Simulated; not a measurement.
# Mg16O16, PBEsol +U: a self-consistent calculation at fixed positions

Program: an electronic-structure code (development build), plane waves with its own PAW datasets. The cell is a crystal's, with a point defect. It was generated, and needn't be a real material.

## Input

Lengths are in Å, energies in eV and positions fractional. Keys for the starting density, mixing and convergence are left out.

```yaml
crystal:
  lattice:
    - [-4.25909604, 4.25909604, 4.25909604]
    - [4.25909604, -4.25909604, 4.25909604]
    - [4.25909604, 4.25909604, -4.25909604]
  atoms:
    - { symbol: Mg, position: [0.983905579, 0.983905579, 0.0] }
    - { symbol: Mg, position: [0.983905579, 0.25, 0.733905579] }
    - { symbol: Mg, position: [0.0, 0.5, 0.5] }
    - { symbol: Mg, position: [0.0, 0.75, 0.25] }
    - { symbol: Mg, position: [0.25, 0.983905579, 0.733905579] }
    - { symbol: Mg, position: [0.25, 0.25, 0.5] }
    - { symbol: Mg, position: [0.25, 0.516094421, 0.266094421] }
    - { symbol: Mg, position: [0.25, 0.75, 0.0] }
    - { symbol: Mg, position: [0.5, 0.0, 0.5] }
    - { symbol: Mg, position: [0.516094421, 0.25, 0.266094421] }
    - { symbol: Mg, position: [0.516094421, 0.516094421, 0.0] }
    - { symbol: Mg, position: [0.5, 0.75, 0.75] }
    - { symbol: Mg, position: [0.75, 0.0, 0.25] }
    - { symbol: Mg, position: [0.75, 0.25, 0.0] }
    - { symbol: Mg, position: [0.75, 0.5, 0.75] }
    - { symbol: Mg, position: [0.75, 0.75, 0.5] }
    - { symbol: O, position: [0.5, 0.5, 0.5] }
    - { symbol: O, position: [0.5, 0.75, 0.25] }
    - { symbol: O, position: [0.5, 0.0, 0.0] }
    - { symbol: O, position: [0.5, 0.25, 0.75] }
    - { symbol: O, position: [0.75, 0.5, 0.25] }
    - { symbol: O, position: [0.75, 0.75, 0.0] }
    - { symbol: O, position: [0.75, 0.0, 0.75] }
    - { symbol: O, position: [0.75, 0.25, 0.5] }
    - { symbol: O, position: [0.0, 0.5, 0.0] }
    - { symbol: O, position: [0.0, 0.75, 0.75] }
    - { symbol: O, position: [0.0, 0.0, 0.5] }
    - { symbol: O, position: [0.0, 0.25, 0.25] }
    - { symbol: O, position: [0.25, 0.5, 0.75] }
    - { symbol: O, position: [0.25, 0.75, 0.5] }
    - { symbol: O, position: [0.25, 0.0, 0.25] }
    - { symbol: O, position: [0.25, 0.25, 0.0], spin: 1.0 }
kpoints:
  mp_grid: { grid: [3, 3, 3], shift: [0.5, 0.5, 0.5] }
magnetization:
  spin_polarized: true
scf:
  occupations: { method: fermi_dirac }
hamiltonian:
  pseudopotentials: { kind: paw }
  xc: pbesol
  hubbard:
    projectors: all-electron-ortho-atomic
    sites: [{ species: O, l: p, u_eff: 8.88 }]
basis:
  ecutwfc: 420
total_charge: 1
```

## Result

- Free energy: -39591.0724 eV per cell, -1237.2210 eV per atom (its zero depends on the PAW datasets)
- Energy extrapolated to zero smearing: -39591.0724 eV per cell
- Valence electrons: 255
- k-points at the start of the run: 14 (the crystal's symmetry wasn't imposed)
- Spin: collinear

Electrons near each atom are the smooth valence density's integral over a sphere (radii in Å: Mg 1.40, O 0.95). The spheres may overlap, only waves up to 11 Å⁻¹ are summed, and the values aren't ionic charges. The spin moments are the program's own, from other spheres that don't overlap.

| Atom | Electrons | Spin moment, μB |
|---|---|---|
| Mg 1 | 9.57 | 0.00 |
| Mg 2 | 9.57 | 0.00 |
| Mg 3 | 9.53 | 0.00 |
| Mg 4 | 9.53 | 0.00 |
| Mg 5 | 9.54 | 0.00 |
| Mg 6 | 9.53 | 0.00 |
| Mg 7 | 9.54 | 0.00 |
| Mg 8 | 9.53 | 0.00 |
| Mg 9 | 9.53 | 0.00 |
| Mg 10 | 9.57 | 0.00 |
| Mg 11 | 9.57 | 0.00 |
| Mg 12 | 9.53 | 0.00 |
| Mg 13 | 9.53 | 0.00 |
| Mg 14 | 9.53 | 0.00 |
| Mg 15 | 9.53 | 0.00 |
| Mg 16 | 9.53 | 0.00 |
| O 17 | 5.84 | 0.01 |
| O 18 | 5.84 | 0.01 |
| O 19 | 5.84 | 0.01 |
| O 20 | 5.84 | 0.01 |
| O 21 | 5.84 | 0.00 |
| O 22 | 5.88 | 0.00 |
| O 23 | 5.84 | 0.00 |
| O 24 | 5.88 | 0.00 |
| O 25 | 5.84 | 0.01 |
| O 26 | 5.84 | 0.01 |
| O 27 | 5.84 | 0.01 |
| O 28 | 5.84 | 0.01 |
| O 29 | 5.84 | 0.00 |
| O 30 | 5.88 | 0.00 |
| O 31 | 5.84 | 0.00 |
| O 32 | 5.49 | 0.84 |

Long-wave Fourier components of the smooth valence density, as its integral over the cell times exp(-iG·r), in electrons:

| h k l | d, Å | Re | Im |
|---|---|---|---|
| 0 0 1 | 6.023 | -3.83 | 0.00 |
| 0 1 0 | 6.023 | 0.00 | 3.83 |
| 0 1 -1 | 6.023 | 0.00 | 3.86 |
| 1 0 0 | 6.023 | 0.00 | 3.86 |
| 1 0 -1 | 6.023 | 0.00 | 3.83 |
| 1 -1 0 | 6.023 | -3.83 | 0.00 |
| 1 1 -1 | 4.259 | 0.15 | 0.00 |
| 1 -1 1 | 4.259 | -0.15 | 0.00 |
| 1 -1 -1 | 4.259 | 0.04 | 0.00 |
| 0 1 1 | 3.478 | 0.00 | 2.99 |
| 0 1 -2 | 3.478 | 0.00 | 3.10 |
| 0 2 -1 | 3.478 | 3.10 | 0.00 |
| 1 0 1 | 3.478 | 0.00 | 3.10 |
| 1 0 -2 | 3.478 | 0.00 | 2.99 |

This state isn't known to be the ground state.
